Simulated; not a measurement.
# Co2Fe2Li2O8, PBE +U: a self-consistent calculation at fixed positions

Program: an electronic-structure code (development build), plane waves with its own PAW datasets. The cell is a known structure type with other elements put in, at an estimated volume. It was generated, and needn't be a real material.

## Input

Lengths are in Å, energies in eV and positions fractional. Keys for the starting density, mixing and convergence are left out.

```yaml
crystal:
  lattice:
    - [0.0, 5.66134566, 0.0]
    - [5.50738805, 0.0, 0.0]
    - [2.75369452, 2.83067333, -4.26306189]
  atoms:
    - { symbol: Co, position: [0.625, 0.375, 0.25], spin: 3.0 }
    - { symbol: Co, position: [0.375, 0.625, 0.75], spin: 3.0 }
    - { symbol: Fe, position: [0.0, 0.0, 0.0], spin: 4.0 }
    - { symbol: Fe, position: [0.5, 0.0, 0.0], spin: 4.0 }
    - { symbol: Li, position: [0.0, 0.0, 0.5] }
    - { symbol: Li, position: [0.0, 0.5, 0.5] }
    - { symbol: O, position: [0.25, 0.25, 0.5] }
    - { symbol: O, position: [0.75, 0.25, 0.5] }
    - { symbol: O, position: [0.75, 0.75, 0.5] }
    - { symbol: O, position: [0.25, 0.75, 0.5] }
    - { symbol: O, position: [0.25, 0.25, 0.0] }
    - { symbol: O, position: [0.25, 0.75, 0.0] }
    - { symbol: O, position: [0.75, 0.25, 0.0] }
    - { symbol: O, position: [0.75, 0.75, 0.0] }
kpoints:
  mp_grid: { grid: [4, 4, 4], shift: [0.0, 0.0, 0.0] }
magnetization:
  spin_polarized: true
scf:
  occupations: { method: fermi_dirac }
hamiltonian:
  pseudopotentials: { kind: paw }
  xc: pbe
  hubbard:
    projectors: atomic
    sites:
      - { species: Co, l: d, u_eff: 6.63 }
      - { species: Fe, l: d, u_eff: 5.32 }
basis:
  ecutwfc: 420
```

## Result

- Free energy: -24144.8708 eV per cell, -1724.6336 eV per atom (its zero depends on the PAW datasets)
- Energy extrapolated to zero smearing: -24144.7837 eV per cell
- Valence electrons: 120
- k-points at the start of the run: 36 (the crystal's symmetry wasn't imposed)
- Spin: collinear
- Total spin moment of the cell: about 0.8 μB

Electrons near each atom are the smooth valence density's integral over a sphere (radii in Å: Co 1.39, Fe 1.40, Li 1.40, O 0.95). The spheres may overlap, only waves up to 11 Å⁻¹ are summed, and the values aren't ionic charges. The spin moments are the program's own, from other spheres that don't overlap.

| Atom | Electrons | Spin moment, μB |
|---|---|---|
| Co 1 | 18.33 | -2.58 |
| Co 2 | 18.33 | -2.58 |
| Fe 3 | 15.87 | 3.67 |
| Fe 4 | 15.87 | 3.67 |
| Li 5 | 3.87 | -0.01 |
| Li 6 | 3.87 | -0.01 |
| O 7 | 5.65 | -0.25 |
| O 8 | 5.65 | -0.25 |
| O 9 | 5.65 | -0.25 |
| O 10 | 5.65 | -0.25 |
| O 11 | 5.78 | -0.03 |
| O 12 | 5.78 | -0.03 |
| O 13 | 5.78 | -0.03 |
| O 14 | 5.78 | -0.03 |

Long-wave Fourier components of the smooth valence density, as its integral over the cell times exp(-iG·r), in electrons:

| h k l | d, Å | Re | Im |
|---|---|---|---|
| 1 0 1 | 4.716 | 15.9 | 0.00 |
| 1 0 0 | 4.716 | -15.9 | 0.00 |
| 0 1 1 | 4.626 | 6.19 | 0.00 |
| 0 1 0 | 4.626 | 6.19 | 0.00 |
| 0 0 1 | 4.263 | 21.3 | 0.00 |
| 1 1 2 | 2.897 | -24.1 | 0.00 |
| 1 -1 -1 | 2.897 | 24.1 | 0.00 |
| 1 -1 1 | 2.897 | -24.1 | 0.00 |
| 1 1 0 | 2.897 | 24.1 | 0.00 |
| 2 0 1 | 2.831 | -6.06 | 0.00 |
| 0 2 1 | 2.754 | 41.1 | 0.00 |
| 1 0 2 | 2.540 | 19.5 | 0.00 |
| 1 0 -1 | 2.540 | -19.5 | 0.00 |
| 0 1 2 | 2.526 | 36.1 | 0.00 |

This state isn't known to be the ground state.
